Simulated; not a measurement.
# Eu4Ta2Pd4, PBEsol: a self-consistent calculation at fixed positions

Program: an electronic-structure code (development build), plane waves with its own PAW datasets. The cell is a known structure type with other elements put in, at an estimated volume. It was generated, and needn't be a real material.

## Input

Lengths are in Å, energies in eV and positions fractional. Keys for the starting density, mixing and convergence are left out.

```yaml
crystal:
  lattice:
    - [7.879873, 0.0, 0.0]
    - [0.0, 7.879873, 0.0]
    - [0.0, 0.0, 3.672861]
  atoms:
    - { symbol: Eu, position: [0.1716, 0.6716, 0.5] }
    - { symbol: Eu, position: [0.3284, 0.1716, 0.5] }
    - { symbol: Eu, position: [0.8284, 0.3284, 0.5] }
    - { symbol: Eu, position: [0.6716, 0.8284, 0.5] }
    - { symbol: Ta, position: [0.0, 0.0, 0.0] }
    - { symbol: Ta, position: [0.5, 0.5, 0.0] }
    - { symbol: Pd, position: [0.3706, 0.8706, 0.0] }
    - { symbol: Pd, position: [0.1294, 0.3706, 0.0] }
    - { symbol: Pd, position: [0.6294, 0.1294, 0.0] }
    - { symbol: Pd, position: [0.8706, 0.6294, 0.0] }
kpoints:
  mp_grid: { grid: [3, 3, 5], shift: [0.0, 0.0, 0.0] }
magnetization:
  spin_polarized: false
scf:
  occupations: { method: gaussian, width: 0.2508 }
  lower_state_search: "off"
hamiltonian:
  pseudopotentials: { kind: paw }
  xc: pbesol
basis:
  ecutwfc: 420
```

## Result

- Free energy: -81873.4212 eV per cell, -8187.3421 eV per atom (its zero depends on the PAW datasets)
- Energy extrapolated to zero smearing: -81871.7314 eV per cell
- Valence electrons: 166
- k-points at the start of the run: 9
- Spin: not polarised

Electrons near each atom are the smooth valence density's integral over a sphere (radii in Å: Eu 1.40, Ta 1.40, Pd 1.40). The spheres may overlap, only waves up to 11 Å⁻¹ are summed, and the values aren't ionic charges.

| Atom | Electrons |
|---|---|
| Eu 1 | 14.82 |
| Eu 2 | 14.82 |
| Eu 3 | 14.82 |
| Eu 4 | 14.82 |
| Ta 5 | 10.78 |
| Ta 6 | 10.78 |
| Pd 7 | 17.33 |
| Pd 8 | 17.33 |
| Pd 9 | 17.33 |
| Pd 10 | 17.33 |

Long-wave Fourier components of the smooth valence density, as its integral over the cell times exp(-iG·r), in electrons:

| h k l | d, Å | Re | Im |
|---|---|---|---|
| 1 1 0 | 5.572 | -21.4 | 0.00 |
| 1 -1 0 | 5.572 | -21.4 | 0.00 |
| 0 2 0 | 3.940 | -12.4 | 0.00 |
| 2 0 0 | 3.940 | -12.4 | 0.00 |
| 0 0 1 | 3.673 | 24.3 | 0.00 |
| 1 2 0 | 3.524 | 5.66 | 0.00 |
| 1 -2 0 | 3.524 | -5.66 | 0.00 |
| 2 1 0 | 3.524 | -5.66 | 0.00 |
| 2 -1 0 | 3.524 | 5.66 | 0.00 |
| 1 1 1 | 3.067 | -0.46 | 0.00 |
| 1 1 -1 | 3.067 | -0.46 | 0.00 |
| 1 -1 1 | 3.067 | -0.46 | 0.00 |
| 1 -1 -1 | 3.067 | -0.46 | 0.00 |
| 2 2 0 | 2.786 | 22.7 | 0.00 |

This state isn't known to be the ground state.
